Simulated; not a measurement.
# Ba3P3Na3, r2SCAN: a self-consistent calculation at fixed positions

Program: an electronic-structure code (development build), plane waves with its own PAW datasets. The cell is strained, with displaced atoms. It was generated, and needn't be a real material.

## Input

Lengths are in Å, energies in eV and positions fractional. Keys for the starting density, mixing and convergence are left out.

```yaml
crystal:
  lattice:
    - [4.078922, 7.022241, 0.004401]
    - [-4.043667, 7.001886, 0.032051]
    - [-0.016283, 0.012394, 4.746551]
  atoms:
    - { symbol: Ba, position: [0.57247, 0.437636, 0.501539] }
    - { symbol: Ba, position: [0.421747, 0.007304, 0.510349] }
    - { symbol: Ba, position: [0.98945, 0.586432, 0.501405] }
    - { symbol: P, position: [0.34267, 0.337382, 0.98087] }
    - { symbol: P, position: [0.676762, 0.660274, 0.995518] }
    - { symbol: Na, position: [0.240466, 0.768634, 0.992445] }
    - { symbol: Na, position: [0.768727, 0.007865, 0.979369] }
    - { symbol: Na, position: [0.999552, 0.240262, 0.961159] }
    - { symbol: P, position: [0.996951, 0.009658, 0.496328] }
kpoints:
  mp_grid: { grid: [3, 3, 4], shift: [0.5, 0.5, 0.0] }
magnetization:
  spin_polarized: false
scf:
  occupations: { method: fermi_dirac, width: 0.0693 }
  lower_state_search: "off"
hamiltonian:
  pseudopotentials: { kind: paw }
  xc: r2scan
basis:
  ecutwfc: 500
```

## Result

- Free energy: -24645.3093 eV per cell, -2738.3677 eV per atom (its zero depends on the PAW datasets)
- Energy extrapolated to zero smearing: -24645.3093 eV per cell
- Valence electrons: 72
- k-points at the start of the run: 19
- Spin: not polarised

Electrons near each atom are the smooth valence density's integral over a sphere (radii in Å: Ba 1.40, P 1.39, Na 1.40). The spheres may overlap, only waves up to 11 Å⁻¹ are summed, and the values aren't ionic charges.

| Atom | Electrons |
|---|---|
| Ba 1 | 7.36 |
| Ba 2 | 7.35 |
| Ba 3 | 7.35 |
| P 4 | 4.34 |
| P 5 | 4.37 |
| Na 6 | 8.27 |
| Na 7 | 8.28 |
| Na 8 | 8.29 |
| P 9 | 4.30 |

Long-wave Fourier components of the smooth valence density, as the integral over the cell of the density times exp(-iG·r), in electrons:

| h k l | d, Å | Re | Im |
|---|---|---|---|
| 1 0 0 | 7.044 | 3.61 | 0.61 |
| 0 1 0 | 7.013 | 3.32 | -0.08 |
| 1 1 0 | 7.012 | 4.18 | -0.80 |
| 0 0 1 | 4.746 | 8.13 | 4.20 |
| 1 -1 0 | 4.061 | -2.24 | 3.59 |
| 2 1 0 | 4.060 | -3.44 | -4.50 |
| 1 2 0 | 4.043 | -2.13 | 4.73 |
| 0 1 1 | 3.946 | 8.07 | 0.57 |
| 1 0 -1 | 3.942 | 6.62 | -1.39 |
| 1 1 1 | 3.940 | 7.85 | 0.15 |
| 1 0 1 | 3.930 | 6.15 | 1.21 |
| 1 1 -1 | 3.921 | 6.44 | 0.01 |
| 0 1 -1 | 3.915 | 4.68 | -1.50 |
| 2 0 0 | 3.522 | 2.73 | 1.99 |

This state isn't known to be the ground state.
